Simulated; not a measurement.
# O4S2Sc4, a composed functional: a self-consistent calculation at fixed positions

Program: an electronic-structure code (development build), plane waves with its own PAW datasets. The cell matches entry 1537470 of the Crystallography Open Database, at 0.987 times its volume per atom.

## Input

Lengths are in Å, energies in eV and positions fractional. Keys for the starting density, mixing and convergence are left out.

```yaml
crystal:
  lattice:
    - [1.75209, 3.034706, 0.0]
    - [-1.75209, 3.034706, 0.0]
    - [0.0, 0.0, 12.464153]
  atoms:
    - { symbol: O, position: [0.3333, 0.3334, 0.0661] }
    - { symbol: O, position: [0.6666, 0.6667, 0.5661] }
    - { symbol: O, position: [0.3333, 0.3334, 0.4339] }
    - { symbol: O, position: [0.6667, 0.6667, 0.9339] }
    - { symbol: S, position: [0.0, 0.0, 0.25] }
    - { symbol: S, position: [0.0, 0.0, 0.75] }
    - { symbol: Sc, position: [0.3333, 0.3334, 0.89298] }
    - { symbol: Sc, position: [0.6666, 0.6667, 0.39298] }
    - { symbol: Sc, position: [0.3333, 0.3334, 0.60702] }
    - { symbol: Sc, position: [0.6667, 0.6667, 0.10702] }
kpoints:
  mp_grid: { grid: [4, 4, 1], shift: [0, 0, 0] }
magnetization:
  spin_polarized: false
scf:
  occupations: { method: fermi_dirac }
hamiltonian:
  pseudopotentials: { kind: paw }
  xc:
    exchange: pbe
    correlation: pbe
    exx: { coeff: 0.276, omega: 0.291 }
basis:
  ecutwfc: 420
```

## Result

The hybrid ran on the mesh above. Its free energy and density were then corrected to a 6×6×2 mesh, by adding the change that a PBE run showed between the two meshes.

- Free energy: -12640.0134 eV per cell, -1264.0013 eV per atom (its zero depends on the PAW datasets)
- Valence electrons: 80
- k-points at the start of the run: 7
- Spin: not polarised

Electrons near each atom are the smooth valence density's integral over a sphere (radii in Å: O 0.95, S 1.32, Sc 1.40). The spheres may overlap, only waves up to 11 Å⁻¹ are summed, and the values aren't ionic charges.

| Atom | Electrons |
|---|---|
| O 1 | 5.82 |
| O 2 | 5.82 |
| O 3 | 5.82 |
| O 4 | 5.82 |
| S 5 | 5.52 |
| S 6 | 5.52 |
| Sc 7 | 9.84 |
| Sc 8 | 9.84 |
| Sc 9 | 9.84 |
| Sc 10 | 9.84 |

Long-wave Fourier components of the smooth valence density, as its integral over the cell times exp(-iG·r), in electrons:

| h k l | d, Å | Re | Im |
|---|---|---|---|
| 0 0 2 | 6.232 | 13.5 | 0.00 |
| 0 0 4 | 3.116 | -19.0 | 0.00 |
| 0 1 0 | 3.035 | -16.5 | 0.01 |
| 1 0 0 | 3.035 | -16.5 | 0.00 |
| 1 1 0 | 3.035 | -16.5 | 0.00 |
| 0 1 1 | 2.949 | 6.94 | 0.00 |
| 0 1 -1 | 2.949 | -6.94 | 0.00 |
| 1 0 1 | 2.949 | 6.95 | 0.00 |
| 1 0 -1 | 2.949 | -6.94 | 0.00 |
| 1 1 1 | 2.949 | -6.95 | 0.00 |
| 1 1 -1 | 2.949 | 6.94 | 0.00 |
| 0 1 2 | 2.728 | -13.0 | 0.00 |
| 0 1 -2 | 2.728 | -13.0 | 0.00 |
| 1 1 2 | 2.728 | -12.9 | 0.00 |

This state isn't known to be the ground state.
